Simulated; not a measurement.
# Ni2Ag2O4, r2SCAN +U: a self-consistent calculation at fixed positions

Program: an electronic-structure code (development build), plane waves with its own PAW datasets. The cell matches entry 1509486 of the Crystallography Open Database, at 1.012 times its volume per atom.

## Input

Lengths are in Å, energies in eV and positions fractional. Keys for the starting density, mixing and convergence are left out.

```yaml
crystal:
  lattice:
    - [1.47521071, -0.85170706, 12.29425248]
    - [-1.47521071, 0.8517171, 6.14712624]
    - [1.47521071, 2.55514125, 0.0]
  atoms:
    - { symbol: Ni, position: [0.0, 0.5, 0.5] }
    - { symbol: Ni, position: [0.5, 0.5, 0.0] }
    - { symbol: Ag, position: [0.0, 0.0, 0.0] }
    - { symbol: Ag, position: [0.5, 0.0, 0.5] }
    - { symbol: O, position: [0.1155, 0.1155, 0.0] }
    - { symbol: O, position: [0.6155, 0.1155, 0.5] }
    - { symbol: O, position: [0.3845, 0.8845, 0.5] }
    - { symbol: O, position: [0.8845, 0.8845, 0.0] }
kpoints:
  mp_grid: { grid: [4, 7, 6], shift: [0.5, 0.0, 0.5] }
magnetization:
  spin_polarized: true
scf:
  occupations: { method: fermi_dirac }
hamiltonian:
  pseudopotentials: { kind: paw }
  xc: r2scan
  hubbard:
    projectors: all-electron-ortho-atomic
    sites: [{ species: Ni, l: d, u_eff: 6.42 }]
basis:
  ecutwfc: 500
```

## Result

- Free energy: -29164.8797 eV per cell, -3645.6100 eV per atom (its zero depends on the PAW datasets)
- Energy extrapolated to zero smearing: -29164.8385 eV per cell
- Valence electrons: 98
- k-points at the start of the run: 42
- Spin: collinear
- Total spin moment of the cell: about 2.0 μB

Electrons near each atom are the smooth valence density's integral over a sphere (radii in Å: Ni 1.38, Ag 1.40, O 0.95). The spheres may overlap, only waves up to 11 Å⁻¹ are summed, and the values aren't ionic charges. The spin moments are the program's own, from other spheres that don't overlap.

| Atom | Electrons | Spin moment, μB |
|---|---|---|
| Ni 1 | 18.36 | 1.48 |
| Ni 2 | 18.36 | 1.48 |
| Ag 3 | 18.03 | -0.08 |
| Ag 4 | 18.03 | -0.08 |
| O 5 | 5.69 | -0.23 |
| O 6 | 5.69 | -0.23 |
| O 7 | 5.69 | -0.23 |
| O 8 | 5.69 | -0.23 |

Long-wave Fourier components of the smooth valence density, as its integral over the cell times exp(-iG·r), in electrons:

| h k l | d, Å | Re | Im |
|---|---|---|---|
| 2 1 0 | 6.147 | -11.9 | 0.00 |
| 4 2 0 | 3.074 | 46.4 | 0.00 |
| 1 0 1 | 2.531 | 9.01 | 0.00 |
| 1 0 -1 | 2.531 | 9.01 | 0.00 |
| 0 1 0 | 2.531 | 9.00 | 0.00 |
| 1 1 1 | 2.462 | 47.3 | 0.00 |
| 1 1 -1 | 2.462 | 47.3 | 0.00 |
| 2 0 0 | 2.462 | 47.3 | 0.00 |
| 2 2 0 | 2.235 | 28.6 | 0.00 |
| 3 1 1 | 2.235 | 28.6 | 0.00 |
| 3 1 -1 | 2.235 | 28.6 | 0.00 |
| 3 2 1 | 2.100 | -15.1 | 0.00 |
| 3 2 -1 | 2.100 | -15.1 | 0.00 |
| 4 1 0 | 2.100 | -15.1 | 0.00 |

This state isn't known to be the ground state.
